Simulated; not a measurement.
# Si4La4, r2SCAN: a self-consistent calculation at fixed positions

Program: an electronic-structure code (development build), plane waves with its own PAW datasets. The cell is a known structure type with other elements put in, then strained and with its atoms displaced. It was generated, and needn't be a real material.

## Input

Lengths are in Å, energies in eV and positions fractional. Keys for the starting density, mixing and convergence are left out.

```yaml
crystal:
  lattice:
    - [8.444817, 0.092303, -0.130552]
    - [0.043984, 3.999913, -0.130577]
    - [-0.093616, -0.196495, 5.870117]
  atoms:
    - { symbol: Si, position: [0.02595, 0.225779, 0.587494] }
    - { symbol: Si, position: [0.470738, 0.743814, 0.088937] }
    - { symbol: Si, position: [0.526845, 0.250763, 0.864707] }
    - { symbol: Si, position: [0.971537, 0.707844, 0.371196] }
    - { symbol: La, position: [0.169512, 0.227795, 0.110123] }
    - { symbol: La, position: [0.322755, 0.740159, 0.595214] }
    - { symbol: La, position: [0.67319, 0.263825, 0.377406] }
    - { symbol: La, position: [0.815213, 0.781146, 0.861785] }
kpoints:
  mp_grid: { grid: [2, 5, 3], shift: [0.0, 0.0, 0.0] }
magnetization:
  spin_polarized: false
scf:
  occupations: { method: methfessel_paxton, width: 0.0367 }
  lower_state_search: "off"
hamiltonian:
  pseudopotentials: { kind: paw }
  xc: r2scan
basis:
  ecutwfc: 500
```

## Result

- Free energy: -27620.8354 eV per cell, -3452.6044 eV per atom (its zero depends on the PAW datasets)
- Energy extrapolated to zero smearing: -27620.8351 eV per cell
- Valence electrons: 60
- k-points at the start of the run: 16
- Spin: not polarised

Electrons near each atom are the smooth valence density's integral over a sphere (radii in Å: Si 1.40, La 1.40). The spheres may overlap, only waves up to 11 Å⁻¹ are summed, and the values aren't ionic charges.

| Atom | Electrons |
|---|---|
| Si 1 | 3.49 |
| Si 2 | 3.45 |
| Si 3 | 3.48 |
| Si 4 | 3.50 |
| La 5 | 8.26 |
| La 6 | 8.27 |
| La 7 | 8.26 |
| La 8 | 8.26 |

Long-wave Fourier components of the smooth valence density, as its integral over the cell times exp(-iG·r), in electrons:

| h k l | d, Å | Re | Im |
|---|---|---|---|
| 1 0 0 | 8.440 | -0.22 | 0.30 |
| 0 0 1 | 5.859 | -1.16 | 0.00 |
| 1 0 -1 | 4.883 | 2.85 | 0.69 |
| 1 0 1 | 4.746 | 0.86 | -0.46 |
| 2 0 0 | 4.220 | -6.89 | -0.82 |
| 0 1 0 | 3.993 | 0.75 | -0.08 |
| 1 1 0 | 3.638 | 1.07 | -0.35 |
| 1 -1 0 | 3.581 | 0.85 | 0.45 |
| 2 0 -1 | 3.475 | 9.50 | -0.44 |
| 0 1 -1 | 3.405 | 10.5 | -1.45 |
| 2 0 1 | 3.376 | -8.66 | -1.59 |
| 0 1 1 | 3.203 | -6.64 | 0.26 |
| 1 1 -1 | 3.197 | -8.92 | 0.44 |
| 1 -1 1 | 3.120 | 9.68 | 1.86 |

This state isn't known to be the ground state.
